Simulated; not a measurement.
# AgS, revPBE: a self-consistent calculation at fixed positions

Program: an electronic-structure code (development build), plane waves with its own PAW datasets. The cell is a known structure type with other elements put in, at an estimated volume. It was generated, and needn't be a real material.

## Input

Lengths are in Å, energies in eV and positions fractional. Keys for the starting density, mixing and convergence are left out.

```yaml
crystal:
  lattice:
    - [0.0, 2.70235, 2.70235]
    - [2.70235, 0.0, 2.70235]
    - [2.70235, 2.70235, 0.0]
  atoms:
    - { symbol: Ag, position: [0.0, 0.0, 0.0] }
    - { symbol: S, position: [0.25, 0.25, 0.25] }
kpoints:
  mp_grid: { grid: [6, 6, 6], shift: [0.0, 0.0, 0.0] }
magnetization:
  spin_polarized: false
scf:
  occupations: { method: fermi_dirac }
  lower_state_search: "off"
hamiltonian:
  pseudopotentials: { kind: paw }
  xc: revpbe
basis:
  ecutwfc: 420
```

## Result

- Free energy: -8500.1900 eV per cell, -4250.0950 eV per atom (its zero depends on the PAW datasets)
- Energy extrapolated to zero smearing: -8500.1627 eV per cell
- Valence electrons: 25
- k-points at the start of the run: 16
- Spin: not polarised

Electrons near each atom are the smooth valence density's integral over a sphere (radii in Å: Ag 1.40, S 1.32). The spheres may overlap, only waves up to 11 Å⁻¹ are summed, and the values aren't ionic charges.

| Atom | Electrons |
|---|---|
| Ag 1 | 18.39 |
| S 2 | 5.56 |

Long-wave Fourier components of the smooth valence density, as its integral over the cell times exp(-iG·r), in electrons:

| h k l | d, Å | Re | Im |
|---|---|---|---|
| 0 1 0 | 3.120 | 12.9 | -2.78 |
| 1 0 0 | 3.120 | 12.9 | -2.78 |
| 0 0 1 | 3.120 | 12.9 | -2.78 |
| 1 1 1 | 3.120 | 12.9 | 2.78 |
| 0 1 1 | 2.702 | 9.47 | 0.00 |
| 1 0 1 | 2.702 | 9.47 | 0.00 |
| 1 1 0 | 2.702 | 9.47 | 0.00 |
| 0 1 -1 | 1.911 | 8.45 | 0.00 |
| 1 0 -1 | 1.911 | 8.45 | 0.00 |
| 1 1 2 | 1.911 | 8.45 | 0.00 |
| 1 2 1 | 1.911 | 8.45 | 0.00 |
| 1 -1 0 | 1.911 | 8.45 | 0.00 |
| 2 1 1 | 1.911 | 8.45 | 0.00 |
| 0 2 1 | 1.630 | 5.96 | 0.14 |

This state isn't known to be the ground state.
